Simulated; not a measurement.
# Pd6Ca6Pb5Cu, a composed functional: a self-consistent calculation at fixed positions

Program: an electronic-structure code (development build), plane waves with its own PAW datasets. The cell is a crystal's, with a point defect. It was generated, and needn't be a real material.

## Input

Lengths are in Å, energies in eV and positions fractional. Keys for the starting density, mixing and convergence are left out.

```yaml
crystal:
  lattice:
    - [7.618649, -0.046305, 0.394528]
    - [-3.654148, 6.996215, 3.754827]
    - [0.390555, 0.127441, 7.681202]
  atoms:
    - { symbol: Pd, position: [0.336745, 0.668088, 0.171615] }
    - { symbol: Pd, position: [0.34151, 0.680268, 0.662961] }
    - { symbol: Pd, position: [0.657137, 0.322035, 0.337637] }
    - { symbol: Pd, position: [0.655906, 0.32055, 0.85211] }
    - { symbol: Ca, position: [0.609099, 0.996285, 0.24845] }
    - { symbol: Ca, position: [0.610039, 0.99828, 0.754896] }
    - { symbol: Ca, position: [0.396827, 0.395203, 0.057467] }
    - { symbol: Ca, position: [0.376081, 0.377306, 0.562744] }
    - { symbol: Ca, position: [0.988402, 0.599931, 0.452053] }
    - { symbol: Ca, position: [0.005512, 0.613414, 0.946605] }
    - { symbol: Pb, position: [0.273799, 0.007566, 0.994917] }
    - { symbol: Pb, position: [0.247597, 0.00877, 0.49966] }
    - { symbol: Pb, position: [0.741529, 0.744984, 0.119868] }
    - { symbol: Cu, position: [0.740361, 0.726007, 0.655817] }
    - { symbol: Pb, position: [0.003314, 0.237984, 0.371886] }
    - { symbol: Pb, position: [0.979937, 0.245268, 0.880446] }
    - { symbol: Pd, position: [0.991699, 0.994161, 0.254305] }
    - { symbol: Pd, position: [0.991552, 0.998108, 0.749311] }
kpoints:
  mp_grid: { grid: [3, 3, 3], shift: [0.5, 0.0, 0.0] }
magnetization:
  spin_polarized: false
scf:
  occupations: { method: fermi_dirac }
  lower_state_search: "off"
hamiltonian:
  pseudopotentials: { kind: paw }
  xc:
    exchange: { pbe: { weight: 1.0, kappa: 0.74, mu: 0.2333 } }
    correlation: lyp
basis:
  ecutwfc: 420
```

## Result

- Free energy: -118992.7762 eV per cell, -6610.7098 eV per atom (its zero depends on the PAW datasets)
- Energy extrapolated to zero smearing: -118992.6487 eV per cell
- Valence electrons: 257
- k-points at the start of the run: 14
- Spin: not polarised

Electrons near each atom are the smooth valence density's integral over a sphere (radii in Å: Pd 1.40, Ca 1.40, Pb 1.40, Cu 1.40). The spheres may overlap, only waves up to 11 Å⁻¹ are summed, and the values aren't ionic charges.

| Atom | Electrons |
|---|---|
| Pd 1 | 17.30 |
| Pd 2 | 17.24 |
| Pd 3 | 17.28 |
| Pd 4 | 17.33 |
| Ca 5 | 8.56 |
| Ca 6 | 8.55 |
| Ca 7 | 8.54 |
| Ca 8 | 8.52 |
| Ca 9 | 8.48 |
| Ca 10 | 8.52 |
| Pb 11 | 12.22 |
| Pb 12 | 12.25 |
| Pb 13 | 12.23 |
| Cu 14 | 18.28 |
| Pb 15 | 12.25 |
| Pb 16 | 12.22 |
| Pd 17 | 17.45 |
| Pd 18 | 17.57 |

Long-wave Fourier components of the smooth valence density, as its integral over the cell times exp(-iG·r), in electrons:

| h k l | d, Å | Re | Im |
|---|---|---|---|
| 0 1 0 | 6.906 | 16.8 | 4.42 |
| 0 1 1 | 6.788 | -7.20 | -2.85 |
| 1 -1 0 | 6.691 | 19.7 | -0.21 |
| 1 0 0 | 6.611 | 8.72 | 8.43 |
| 0 0 1 | 6.597 | -0.41 | 5.73 |
| 1 0 1 | 5.686 | -9.66 | 1.07 |
| 1 -1 -1 | 5.130 | -7.43 | -4.91 |
| 1 1 1 | 4.421 | 5.91 | -4.26 |
| 1 -1 1 | 4.359 | -3.73 | 5.70 |
| 1 -2 -1 | 4.183 | -7.02 | 3.02 |
| 1 0 -1 | 4.056 | 4.31 | 0.88 |
| 0 2 1 | 4.004 | 5.11 | -4.22 |
| 1 -2 0 | 3.962 | 43.5 | -12.5 |
| 1 1 0 | 3.911 | 37.8 | -7.96 |

This state isn't known to be the ground state.
